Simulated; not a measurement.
# Rh4Ba2B3, a composed functional: a self-consistent calculation at fixed positions

Program: an electronic-structure code (development build), plane waves with its own PAW datasets. The cell is a crystal's, with a point defect. It was generated, and needn't be a real material.

## Input

Lengths are in Å, energies in eV and positions fractional. Keys for the starting density, mixing and convergence are left out.

```yaml
crystal:
  lattice:
    - [0.133789, 7.895725, -0.241855]
    - [3.973115, 0.066894, 0.073976]
    - [1.913718, 2.181125, -5.457279]
  atoms:
    - { symbol: Rh, position: [0.370779, 0.270239, 0.491408] }
    - { symbol: Rh, position: [0.875805, 0.261871, 0.512761] }
    - { symbol: Rh, position: [0.122298, 0.737576, 0.507648] }
    - { symbol: Rh, position: [0.627873, 0.739219, 0.49375] }
    - { symbol: Ba, position: [0.004162, 0.015882, 0.985619] }
    - { symbol: Ba, position: [0.493006, 0.971632, 0.021769] }
    - { symbol: B, position: [0.158139, 0.332767, 0.358287] }
    - { symbol: B, position: [0.339439, 0.66621, 0.630613] }
    - { symbol: B, position: [0.837411, 0.673933, 0.643974] }
kpoints:
  mp_grid: { grid: [3, 5, 4], shift: [0.5, 0.0, 0.0] }
magnetization:
  spin_polarized: false
scf:
  occupations: { method: fermi_dirac }
  lower_state_search: "off"
hamiltonian:
  pseudopotentials: { kind: paw }
  xc: { exchange: { rpw86: 0.55, b88: 0.45 }, correlation: pbesol }
basis:
  ecutwfc: 420
```

## Result

- Free energy: -38253.5114 eV per cell, -4250.3902 eV per atom (its zero depends on the PAW datasets)
- Energy extrapolated to zero smearing: -38253.4233 eV per cell
- Valence electrons: 97
- k-points at the start of the run: 31
- Spin: not polarised

Electrons near each atom are the smooth valence density's integral over a sphere (radii in Å: Rh 1.40, Ba 1.40, B 1.15). The spheres may overlap, only waves up to 11 Å⁻¹ are summed, and the values aren't ionic charges.

| Atom | Electrons |
|---|---|
| Rh 1 | 16.58 |
| Rh 2 | 16.59 |
| Rh 3 | 16.75 |
| Rh 4 | 16.34 |
| Ba 5 | 7.41 |
| Ba 6 | 7.41 |
| B 7 | 3.03 |
| B 8 | 3.05 |
| B 9 | 3.03 |

Long-wave Fourier components of the smooth valence density, as its integral over the cell times exp(-iG·r), in electrons:

| h k l | d, Å | Re | Im |
|---|---|---|---|
| 1 0 0 | 7.260 | 2.10 | -2.68 |
| 1 0 1 | 5.505 | -3.50 | 3.72 |
| 0 0 1 | 5.423 | -49.5 | 1.96 |
| 2 0 1 | 3.781 | 7.82 | -1.56 |
| 0 1 0 | 3.776 | 2.54 | 2.00 |
| 1 0 -1 | 3.702 | 0.66 | -1.67 |
| 0 1 1 | 3.680 | 12.1 | -1.53 |
| 2 0 0 | 3.630 | 6.41 | 1.60 |
| 1 1 1 | 3.544 | 1.54 | 1.91 |
| 1 -1 0 | 3.485 | 1.71 | 3.06 |
| 1 1 0 | 3.229 | -1.64 | -0.89 |
| 1 -1 -1 | 3.072 | -1.85 | 0.76 |
| 1 0 2 | 2.948 | 1.94 | -1.30 |
| 2 1 1 | 2.847 | -30.8 | 0.95 |

This state isn't known to be the ground state.
